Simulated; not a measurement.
# PrAg, r2SCAN: a self-consistent calculation at fixed positions

Program: an electronic-structure code (development build), plane waves with its own PAW datasets. The cell is a known structure type with other elements put in, at an estimated volume. It was generated, and needn't be a real material.

## Input

Lengths are in Å, energies in eV and positions fractional. Keys for the starting density, mixing and convergence are left out.

```yaml
crystal:
  lattice:
    - [3.678316, 0.0, 0.0]
    - [0.0, 3.678316, 0.0]
    - [0.0, 0.0, 3.678316]
  atoms:
    - { symbol: Pr, position: [0.0, 0.0, 0.0] }
    - { symbol: Ag, position: [0.5, 0.5, 0.5] }
kpoints:
  mp_grid: { grid: [5, 5, 5], shift: [0.5, 0.5, 0.5] }
magnetization:
  spin_polarized: false
scf:
  occupations: { method: fermi_dirac, width: 0.0177 }
  lower_state_search: "off"
hamiltonian:
  pseudopotentials: { kind: paw }
  xc: r2scan
basis:
  ecutwfc: 500
```

## Result

- Free energy: -14551.4289 eV per cell, -7275.7144 eV per atom (its zero depends on the PAW datasets)
- Energy extrapolated to zero smearing: -14551.4240 eV per cell
- Valence electrons: 32
- k-points at the start of the run: 10
- Spin: not polarised

Electrons near each atom are the smooth valence density's integral over a sphere (radii in Å: Pr 1.40, Ag 1.40). The spheres may overlap, only waves up to 11 Å⁻¹ are summed, and the values aren't ionic charges.

| Atom | Electrons |
|---|---|
| Pr 1 | 10.41 |
| Ag 2 | 18.19 |

Long-wave Fourier components of the smooth valence density, as its integral over the cell times exp(-iG·r), in electrons:

| h k l | d, Å | Re | Im |
|---|---|---|---|
| 0 0 1 | 3.678 | -7.28 | 0.00 |
| 0 1 0 | 3.678 | -7.28 | 0.00 |
| 1 0 0 | 3.678 | -7.28 | 0.00 |
| 0 1 1 | 2.601 | 15.7 | 0.00 |
| 0 1 -1 | 2.601 | 15.7 | 0.00 |
| 1 0 1 | 2.601 | 15.7 | 0.00 |
| 1 0 -1 | 2.601 | 15.7 | 0.00 |
| 1 1 0 | 2.601 | 15.7 | 0.00 |
| 1 -1 0 | 2.601 | 15.7 | 0.00 |
| 1 1 1 | 2.124 | -5.92 | 0.00 |
| 1 1 -1 | 2.124 | -5.92 | 0.00 |
| 1 -1 1 | 2.124 | -5.92 | 0.00 |
| 1 -1 -1 | 2.124 | -5.92 | 0.00 |
| 0 0 2 | 1.839 | 9.12 | 0.00 |

A later search on this cell and these settings reached a state 4.6 meV per atom lower, so the state above isn't the ground state.
